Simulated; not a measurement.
# NaBAl2Pt2, r2SCAN: a self-consistent calculation at fixed positions

Program: an electronic-structure code (development build), plane waves with its own PAW datasets. The cell is a known structure type with other elements put in, then strained and with its atoms displaced. It was generated, and needn't be a real material.

## Input

Lengths are in Å, energies in eV and positions fractional. Keys for the starting density, mixing and convergence are left out.

```yaml
crystal:
  lattice:
    - [4.012092, -0.003679, 0.00016]
    - [-0.003679, 4.002741, -0.005325]
    - [0.000215, -0.00716, 5.391022]
  atoms:
    - { symbol: Na, position: [0.042161, 0.011583, 0.506148] }
    - { symbol: B, position: [0.964055, 0.02021, 0.022004] }
    - { symbol: Al, position: [0.519052, 0.464754, 0.269812] }
    - { symbol: Al, position: [0.522818, 0.485936, 0.714451] }
    - { symbol: Pt, position: [0.038491, 0.493087, 0.983297] }
    - { symbol: Pt, position: [0.516224, 0.977484, 0.020171] }
kpoints:
  mp_grid: { grid: [5, 5, 4], shift: [0.5, 0.5, 0.0] }
magnetization:
  spin_polarized: false
scf:
  occupations: { method: fermi_dirac }
  lower_state_search: "off"
hamiltonian:
  pseudopotentials: { kind: paw }
  xc: r2scan
basis:
  ecutwfc: 500
```

## Result

- Free energy: -27799.9924 eV per cell, -4633.3321 eV per atom (its zero depends on the PAW datasets)
- Energy extrapolated to zero smearing: -27799.9570 eV per cell
- Valence electrons: 54
- k-points at the start of the run: 51
- Spin: not polarised

Electrons near each atom are the smooth valence density's integral over a sphere (radii in Å: Na 1.40, B 1.15, Al 1.40, Pt 1.40). The spheres may overlap, only waves up to 11 Å⁻¹ are summed, and the values aren't ionic charges.

| Atom | Electrons |
|---|---|
| Na 1 | 8.41 |
| B 2 | 3.78 |
| Al 3 | 2.67 |
| Al 4 | 2.52 |
| Pt 5 | 17.68 |
| Pt 6 | 17.78 |

Long-wave Fourier components of the smooth valence density, as its integral over the cell times exp(-iG·r), in electrons:

| h k l | d, Å | Re | Im |
|---|---|---|---|
| 0 0 1 | 5.391 | 23.9 | -0.38 |
| 1 0 0 | 4.012 | 6.26 | -3.04 |
| 0 1 0 | 4.003 | 6.74 | 0.14 |
| 1 0 1 | 3.219 | -4.53 | 3.30 |
| 1 0 -1 | 3.219 | -5.65 | -2.25 |
| 0 1 -1 | 3.218 | -5.35 | 4.09 |
| 0 1 1 | 3.210 | -5.00 | -1.19 |
| 1 -1 0 | 2.836 | -11.6 | 4.47 |
| 1 1 0 | 2.831 | -12.3 | -0.31 |
| 0 0 2 | 2.696 | 25.8 | -1.27 |
| 1 -1 1 | 2.512 | -22.3 | 6.64 |
| 1 1 -1 | 2.508 | -22.4 | 3.26 |
| 1 -1 -1 | 2.508 | -22.4 | 5.97 |
| 1 1 1 | 2.505 | -22.6 | 3.88 |

This state isn't known to be the ground state.
